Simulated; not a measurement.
# ZnO4C4H4, r2SCAN: a self-consistent calculation at fixed positions

Program: an electronic-structure code (development build), plane waves with its own PAW datasets. The cell is a slab in vacuum. It was generated, and needn't be a real material.

## Input

Lengths are in Å, energies in eV and positions fractional. Keys for the starting density, mixing and convergence are left out.

```yaml
crystal:
  lattice:
    - [4.87149, 0.0, 0.0]
    - [1.052047, 4.523105, 0.0]
    - [0.0, 0.0, 13.543915]
  atoms:
    - { symbol: Zn, position: [0.24503, 0.257099, 0.3635] }
    - { symbol: O, position: [0.969602, 0.384971, 0.252986] }
    - { symbol: O, position: [0.816874, 0.223299, 0.036087] }
    - { symbol: C, position: [0.515406, 0.536635, 0.182602] }
    - { symbol: C, position: [0.661341, 0.677168, 0.107885] }
    - { symbol: H, position: [0.374713, 0.682813, 0.214605] }
    - { symbol: H, position: [0.50652, 0.810852, 0.070193] }
    - { symbol: H, position: [0.400418, 0.40229, 0.146864] }
    - { symbol: H, position: [0.795807, 0.80004, 0.142827] }
    - { symbol: C, position: [0.716892, 0.375711, 0.259706] }
    - { symbol: C, position: [0.831128, 0.475022, 0.028876] }
    - { symbol: O, position: [0.628366, 0.240104, 0.319515] }
    - { symbol: O, position: [0.257726, 0.866502, 0.403904] }
kpoints:
  mp_grid: { grid: [4, 4, 1], shift: [0.5, 0.5, 0.0] }
magnetization:
  spin_polarized: false
scf:
  occupations: { method: fermi_dirac }
  lower_state_search: "off"
hamiltonian:
  pseudopotentials: { kind: paw }
  xc: r2scan
basis:
  ecutwfc: 500
```

## Result

- Free energy: -6662.0198 eV per cell, -512.4631 eV per atom (its zero depends on the PAW datasets)
- Energy extrapolated to zero smearing: -6661.8605 eV per cell
- Valence electrons: 56
- k-points at the start of the run: 8
- Spin: not polarised

Electrons near each atom are the smooth valence density's integral over a sphere (radii in Å: Zn 1.40, O 0.95, C 1.06, H 0.66). The spheres may overlap, only waves up to 11 Å⁻¹ are summed, and the values aren't ionic charges.

| Atom | Electrons |
|---|---|
| Zn 1 | 11.49 |
| O 2 | 6.03 |
| O 3 | 5.93 |
| C 4 | 5.00 |
| C 5 | 4.83 |
| H 6 | 1.07 |
| H 7 | 1.00 |
| H 8 | 0.93 |
| H 9 | 0.89 |
| C 10 | 6.13 |
| C 11 | 4.78 |
| O 12 | 6.17 |
| O 13 | 5.41 |

Long-wave Fourier components of the smooth valence density, as its integral over the cell times exp(-iG·r), in electrons:

| h k l | d, Å | Re | Im |
|---|---|---|---|
| 0 0 1 | 13.544 | 0.94 | -38.2 |
| 0 0 2 | 6.772 | -6.27 | 8.48 |
| 1 0 0 | 4.745 | -2.03 | 2.70 |
| 0 1 0 | 4.523 | -9.39 | -16.8 |
| 0 0 3 | 4.515 | 15.9 | -8.41 |
| 1 0 1 | 4.478 | 1.35 | 21.5 |
| 1 0 -1 | 4.478 | 1.40 | 15.5 |
| 0 1 1 | 4.290 | -19.8 | 11.8 |
| 0 1 -1 | 4.290 | 5.88 | -4.88 |
| 1 0 2 | 3.886 | 18.9 | 1.94 |
| 1 0 -2 | 3.886 | -13.9 | -0.20 |
| 0 1 2 | 3.761 | 18.9 | 13.2 |
| 0 1 -2 | 3.761 | -4.37 | -0.66 |
| 1 1 0 | 3.722 | 1.88 | -11.8 |

This state isn't known to be the ground state.
